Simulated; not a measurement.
# SmSi2Os2, r2SCAN: a self-consistent calculation at fixed positions

Program: an electronic-structure code (development build), plane waves with its own PAW datasets. The cell is a known structure type with other elements put in, at an estimated volume. It was generated, and needn't be a real material.

## Input

Lengths are in Å, energies in eV and positions fractional. Keys for the starting density, mixing and convergence are left out.

```yaml
crystal:
  lattice:
    - [0.0, 4.208007, 0.0]
    - [4.208007, 0.0, 0.0]
    - [2.104004, 2.104004, -4.908542]
  atoms:
    - { symbol: Sm, position: [0.0, 0.0, 0.0] }
    - { symbol: Si, position: [0.375, 0.375, 0.25] }
    - { symbol: Si, position: [0.625, 0.625, 0.75] }
    - { symbol: Os, position: [0.75, 0.25, 0.5] }
    - { symbol: Os, position: [0.25, 0.75, 0.5] }
kpoints:
  mp_grid: { grid: [5, 5, 4], shift: [0.0, 0.0, 0.5] }
magnetization:
  spin_polarized: false
scf:
  occupations: { method: fermi_dirac, width: 0.0112 }
  lower_state_search: "off"
hamiltonian:
  pseudopotentials: { kind: paw }
  xc: r2scan
basis:
  ecutwfc: 500
```

## Result

- Free energy: -32330.0945 eV per cell, -6466.0189 eV per atom (its zero depends on the PAW datasets)
- Energy extrapolated to zero smearing: -32330.0936 eV per cell
- Valence electrons: 56
- k-points at the start of the run: 30
- Spin: not polarised

Electrons near each atom are the smooth valence density's integral over a sphere (radii in Å: Sm 1.40, Si 1.40, Os 1.40). The spheres may overlap, only waves up to 11 Å⁻¹ are summed, and the values aren't ionic charges.

| Atom | Electrons |
|---|---|
| Sm 1 | 13.69 |
| Si 2 | 3.97 |
| Si 3 | 3.97 |
| Os 4 | 15.06 |
| Os 5 | 15.06 |

Long-wave Fourier components of the smooth valence density, as its integral over the cell times exp(-iG·r), in electrons:

| h k l | d, Å | Re | Im |
|---|---|---|---|
| 0 0 1 | 4.909 | -13.5 | 0.00 |
| 0 1 0 | 3.868 | 8.04 | 0.00 |
| 0 1 1 | 3.868 | 8.04 | 0.00 |
| 1 0 0 | 3.868 | 8.04 | 0.00 |
| 1 0 1 | 3.868 | 8.04 | 0.00 |
| 1 1 1 | 2.975 | -7.41 | 0.00 |
| 1 -1 0 | 2.975 | -7.41 | 0.00 |
| 0 1 2 | 2.583 | 8.26 | 0.00 |
| 0 1 -1 | 2.583 | 8.26 | 0.00 |
| 1 0 2 | 2.583 | 8.26 | 0.00 |
| 1 0 -1 | 2.583 | 8.26 | 0.00 |
| 1 1 0 | 2.545 | 22.2 | 0.00 |
| 1 1 2 | 2.545 | 22.2 | 0.00 |
| 1 -1 1 | 2.545 | 22.2 | 0.00 |

A later search on this cell and these settings reached a state 3.0 meV per atom lower, so the state above isn't the ground state.
